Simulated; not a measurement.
# RhFe3N, a composed functional: a self-consistent calculation at fixed positions

Program: an electronic-structure code (development build), plane waves with its own PAW datasets. The cell is a known structure type with other elements put in, at an estimated volume. It was generated, and needn't be a real material.

## Input

Lengths are in Å, energies in eV and positions fractional. Keys for the starting density, mixing and convergence are left out.

```yaml
crystal:
  lattice:
    - [3.854961, 0.0, 0.0]
    - [0.0, 3.854961, 0.0]
    - [0.0, 0.0, 3.854961]
  atoms:
    - { symbol: Rh, position: [0.0, 0.0, 0.0] }
    - { symbol: Fe, position: [0.0, 0.5, 0.5] }
    - { symbol: Fe, position: [0.5, 0.0, 0.5] }
    - { symbol: Fe, position: [0.5, 0.5, 0.0] }
    - { symbol: "N", position: [0.5, 0.5, 0.5] }
kpoints:
  mp_grid: { grid: [3, 3, 3], shift: [0, 0, 0] }
magnetization:
  spin_polarized: false
scf:
  occupations: { method: methfessel_paxton, width: 0.1037 }
hamiltonian:
  pseudopotentials: { kind: paw }
  xc: { exchange: pbesol, correlation: pbesol, exx: { coeff: 0.167 } }
basis:
  ecutwfc: 420
```

## Result

The hybrid ran on the mesh above. Its free energy and density were then corrected to a 5×5×5 mesh, by adding the change that a PBEsol run showed between the two meshes.

- Free energy: -20088.3331 eV per cell, -4017.6666 eV per atom (its zero depends on the PAW datasets)
- Valence electrons: 70
- k-points at the start of the run: 4
- Spin: not polarised

Electrons near each atom are the smooth valence density's integral over a sphere (radii in Å: Rh 1.40, Fe 1.40, N 1.02). The spheres may overlap, only waves up to 11 Å⁻¹ are summed, and the values aren't ionic charges.

| Atom | Electrons |
|---|---|
| Rh 1 | 16.21 |
| Fe 2 | 16.18 |
| Fe 3 | 16.18 |
| Fe 4 | 16.18 |
| N 5 | 5.12 |

Long-wave Fourier components of the smooth valence density, as its integral over the cell times exp(-iG·r), in electrons:

| h k l | d, Å | Re | Im |
|---|---|---|---|
| 0 0 1 | 3.855 | -3.97 | 0.00 |
| 0 1 0 | 3.855 | -3.97 | 0.00 |
| 1 0 0 | 3.855 | -3.97 | 0.00 |
| 0 1 1 | 2.726 | 2.00 | 0.00 |
| 0 1 -1 | 2.726 | 2.00 | 0.00 |
| 1 0 1 | 2.726 | 2.00 | 0.00 |
| 1 0 -1 | 2.726 | 2.00 | 0.00 |
| 1 1 0 | 2.726 | 2.00 | 0.00 |
| 1 -1 0 | 2.726 | 2.00 | 0.00 |
| 1 1 1 | 2.226 | 33.0 | 0.00 |
| 1 1 -1 | 2.226 | 33.0 | 0.00 |
| 1 -1 1 | 2.226 | 33.0 | 0.00 |
| 1 -1 -1 | 2.226 | 33.0 | 0.00 |
| 0 0 2 | 1.927 | 32.3 | 0.00 |

This state isn't known to be the ground state.
